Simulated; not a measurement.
# Ni3GaH2Se, r2SCAN: a self-consistent calculation at fixed positions

Program: an electronic-structure code (development build), plane waves with its own PAW datasets. The cell is a stack of two films. It was generated, and needn't be a real material.

## Input

Lengths are in Å, energies in eV and positions fractional. Keys for the starting density, mixing and convergence are left out.

```yaml
crystal:
  lattice:
    - [4.06651, -0.027937, 0.010546]
    - [2.057449, -3.533107, -0.006389]
    - [0.019515, 0.024919, 7.517932]
  atoms:
    - { symbol: Ni, position: [0.192406, 0.820253, 0.053818], spin: 2.0 }
    - { symbol: Ga, position: [0.854542, 0.511136, 0.262541], spin: 0.0 }
    - { symbol: Ni, position: [0.187533, 0.830504, 0.359494], spin: 2.0 }
    - { symbol: Ni, position: [0.50888, 0.189389, 0.162606], spin: 2.0 }
    - { symbol: H, position: [0.553175, 0.872476, 0.818457], spin: 0.0 }
    - { symbol: H, position: [0.879321, 0.194232, 0.58938], spin: 0.0 }
    - { symbol: Se, position: [0.179477, 0.543235, 0.702364], spin: 0.0 }
kpoints:
  mp_grid: { grid: [5, 5, 3], shift: [0.0, 0.5, 0.0] }
magnetization:
  spin_polarized: true
scf:
  occupations: { method: fermi_dirac }
hamiltonian:
  pseudopotentials: { kind: paw }
  xc: r2scan
basis:
  ecutwfc: 500
```

## Result

- Free energy: -26831.5552 eV per cell, -3833.0793 eV per atom (its zero depends on the PAW datasets)
- Energy extrapolated to zero smearing: -26831.4813 eV per cell
- Valence electrons: 85
- k-points at the start of the run: 38
- Spin: collinear
- Total spin moment of the cell: about 1.0 μB

Electrons near each atom are the smooth valence density's integral over a sphere (radii in Å: Ni 1.38, Ga 1.40, H 0.66, Se 1.40). The spheres may overlap, only waves up to 11 Å⁻¹ are summed, and the values aren't ionic charges. The spin moments are the program's own, from other spheres that don't overlap.

| Atom | Electrons | Spin moment, μB |
|---|---|---|
| Ni 1 | 17.34 | 0.66 |
| Ga 2 | 12.14 | -0.02 |
| Ni 3 | 17.48 | 0.08 |
| Ni 4 | 17.59 | 0.44 |
| H 5 | 0.44 | 0.00 |
| H 6 | 0.45 | 0.00 |
| Se 7 | 14.62 | -0.03 |

Long-wave Fourier components of the smooth valence density, as its integral over the cell times exp(-iG·r), in electrons:

| h k l | d, Å | Re | Im |
|---|---|---|---|
| 0 0 1 | 7.518 | 8.44 | -30.0 |
| 0 0 2 | 3.759 | -18.5 | -13.5 |
| 1 1 0 | 3.542 | 15.8 | 14.8 |
| 0 1 0 | 3.519 | -1.83 | 16.0 |
| 1 0 0 | 3.500 | 7.03 | -28.4 |
| 1 1 1 | 3.206 | -5.06 | -3.21 |
| 1 1 -1 | 3.203 | 9.71 | 11.7 |
| 0 1 -1 | 3.195 | 7.65 | 9.39 |
| 1 0 1 | 3.183 | -5.61 | 3.14 |
| 0 1 1 | 3.179 | 8.16 | -15.0 |
| 1 0 -1 | 3.163 | -11.4 | -6.34 |
| 1 1 2 | 2.579 | 34.0 | -0.38 |
| 0 1 -2 | 2.578 | 29.9 | 6.25 |
| 1 1 -2 | 2.576 | -1.31 | -14.9 |

This state isn't known to be the ground state.
